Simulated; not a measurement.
# Se2NdRb, r2SCAN0: a self-consistent calculation at fixed positions

Program: an electronic-structure code (development build), plane waves with its own PAW datasets. The cell is a known structure type with other elements put in, at an estimated volume. It was generated, and needn't be a real material.

## Input

Lengths are in Å, energies in eV and positions fractional. Keys for the starting density, mixing and convergence are left out.

```yaml
crystal:
  lattice:
    - [4.377804, 0.0, 0.0]
    - [-2.188902, 3.791291, 0.0]
    - [0.0, -2.527524, 7.807918]
  atoms:
    - { symbol: Se, position: [0.2351, 0.4702, 0.7053] }
    - { symbol: Se, position: [0.7649, 0.5298, 0.2947] }
    - { symbol: Nd, position: [0.5, 0.0, 0.5], spin: 3.0 }
    - { symbol: Rb, position: [0.0, 0.0, 0.0] }
kpoints:
  mp_grid: { grid: [3, 3, 1], shift: [0, 0, 0] }
magnetization:
  spin_polarized: true
scf:
  occupations: { method: gaussian, width: 0.0164 }
hamiltonian:
  pseudopotentials: { kind: paw }
  xc: r2scan0
basis:
  ecutwfc: 500
```

## Result

The hybrid ran on the mesh above. Its free energy and density were then corrected to a 5×5×3 mesh, by adding the change that an r2SCAN run showed between the two meshes.

- Free energy: -21584.8281 eV per cell, -5396.2070 eV per atom (its zero depends on the PAW datasets)
- Valence electrons: 55
- Spin: collinear
- Total spin moment of the cell: about 3.0 μB

Electrons near each atom are the smooth valence density's integral over a sphere (radii in Å: Se 1.40, Nd 1.40, Rb 1.40). The spheres may overlap, only waves up to 11 Å⁻¹ are summed, and the values aren't ionic charges. The spin moments are the program's own, from other spheres that don't overlap.

| Atom | Electrons | Spin moment, μB |
|---|---|---|
| Se 1 | 15.13 | -0.03 |
| Se 2 | 15.13 | -0.03 |
| Nd 3 | 11.27 | 3.02 |
| Rb 4 | 7.47 | 0.00 |

Long-wave Fourier components of the smooth valence density, as its integral over the cell times exp(-iG·r), in electrons:

| h k l | d, Å | Re | Im |
|---|---|---|---|
| 0 0 1 | 7.808 | -12.7 | 0.00 |
| 0 0 2 | 3.904 | -7.62 | 0.00 |
| 0 1 -1 | 3.743 | -0.46 | 0.00 |
| 1 0 0 | 3.743 | -0.46 | 0.00 |
| 1 -1 0 | 3.743 | -0.46 | 0.00 |
| 0 1 0 | 3.607 | -11.1 | 0.00 |
| 1 0 -1 | 3.607 | -11.1 | 0.00 |
| 1 -1 1 | 3.607 | -11.1 | 0.00 |
| 0 1 -2 | 3.183 | 32.6 | 0.00 |
| 1 0 1 | 3.183 | 32.6 | 0.00 |
| 1 -1 -1 | 3.183 | 32.6 | 0.00 |
| 0 1 1 | 2.947 | 7.53 | 0.00 |
| 1 0 -2 | 2.947 | 7.53 | 0.00 |
| 1 -1 2 | 2.947 | 7.53 | 0.00 |

This state isn't known to be the ground state. A hybrid can settle in a wrong state on a partly filled d or f shell, so these values are doubtful.
